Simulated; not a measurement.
# Zn2Ti2N4H8, a composed functional: a self-consistent calculation at fixed positions

Program: an electronic-structure code (development build), plane waves with its own PAW datasets. The cell is a known structure type with other elements put in, then strained and with its atoms displaced. It was generated, and needn't be a real material.

## Input

Lengths are in Å, energies in eV and positions fractional. Keys for the starting density, mixing and convergence are left out.

```yaml
crystal:
  lattice:
    - [3.9772, -0.055156, -0.077285]
    - [-0.090211, 6.41158, 0.032102]
    - [-1.199683, 0.048344, 6.640465]
  atoms:
    - { symbol: Zn, position: [0.764865, 0.952128, 0.548858] }
    - { symbol: Zn, position: [0.230862, 0.45278, 0.445192] }
    - { symbol: Ti, position: [0.787328, 0.33106, 0.630378] }
    - { symbol: Ti, position: [0.221388, 0.827094, 0.371119] }
    - { symbol: "N", position: [0.829427, 0.831364, 0.816959] }
    - { symbol: "N", position: [0.170056, 0.335119, 0.189975] }
    - { symbol: H, position: [0.814821, 0.683637, 0.803142] }
    - { symbol: H, position: [0.186972, 0.18936, 0.199094] }
    - { symbol: H, position: [0.056292, 0.862024, 0.882957] }
    - { symbol: H, position: [0.941528, 0.366927, 0.119735] }
    - { symbol: "N", position: [0.60203, 0.903909, 0.929081] }
    - { symbol: "N", position: [0.394599, 0.404877, 0.060845] }
    - { symbol: H, position: [0.597929, 0.038821, 0.918397] }
    - { symbol: H, position: [0.400018, 0.540075, 0.085992] }
    - { symbol: H, position: [0.751889, 0.886019, 0.054076] }
    - { symbol: H, position: [0.250202, 0.377413, 0.941036] }
kpoints:
  mp_grid: { grid: [5, 3, 3], shift: [0.5, 0.5, 0.0] }
magnetization:
  spin_polarized: false
scf:
  occupations: { method: fermi_dirac, width: 0.0115 }
  lower_state_search: "off"
hamiltonian:
  pseudopotentials: { kind: paw }
  xc: { exchange: slater, correlation: lyp }
basis:
  ecutwfc: 420
```

## Result

- Free energy: -12862.4265 eV per cell, -803.9017 eV per atom (its zero depends on the PAW datasets)
- Energy extrapolated to zero smearing: -12862.4237 eV per cell
- Valence electrons: 76
- k-points at the start of the run: 23
- Spin: not polarised

Electrons near each atom are the smooth valence density's integral over a sphere (radii in Å: Zn 1.40, Ti 1.40, N 1.02, H 0.66). The spheres may overlap, only waves up to 11 Å⁻¹ are summed, and the values aren't ionic charges.

| Atom | Electrons |
|---|---|
| Zn 1 | 11.78 |
| Zn 2 | 11.92 |
| Ti 3 | 10.75 |
| Ti 4 | 10.77 |
| N 5 | 5.79 |
| N 6 | 5.73 |
| H 7 | 1.09 |
| H 8 | 1.12 |
| H 9 | 1.12 |
| H 10 | 1.06 |
| N 11 | 5.80 |
| N 12 | 5.72 |
| H 13 | 1.30 |
| H 14 | 1.25 |
| H 15 | 1.14 |
| H 16 | 1.20 |

Long-wave Fourier components of the smooth valence density, as its integral over the cell times exp(-iG·r), in electrons:

| h k l | d, Å | Re | Im |
|---|---|---|---|
| 0 0 1 | 6.616 | -18.7 | -0.15 |
| 0 1 0 | 6.410 | -0.36 | 0.23 |
| 0 1 1 | 4.625 | -0.07 | 6.79 |
| 0 1 -1 | 4.582 | 0.06 | -6.91 |
| 1 0 0 | 3.899 | 3.61 | -0.13 |
| 1 0 -1 | 3.692 | 17.9 | 0.03 |
| 1 -1 0 | 3.370 | 0.52 | 17.8 |
| 0 0 2 | 3.308 | 14.2 | 1.09 |
| 1 1 0 | 3.294 | -1.64 | 16.8 |
| 1 -1 -1 | 3.240 | 8.35 | -4.88 |
| 0 2 0 | 3.205 | 5.34 | 36.2 |
| 1 1 -1 | 3.159 | -8.20 | -3.99 |
| 1 0 1 | 3.103 | -31.1 | -0.01 |
| 0 1 2 | 2.951 | -17.1 | 4.78 |

This state isn't known to be the ground state.
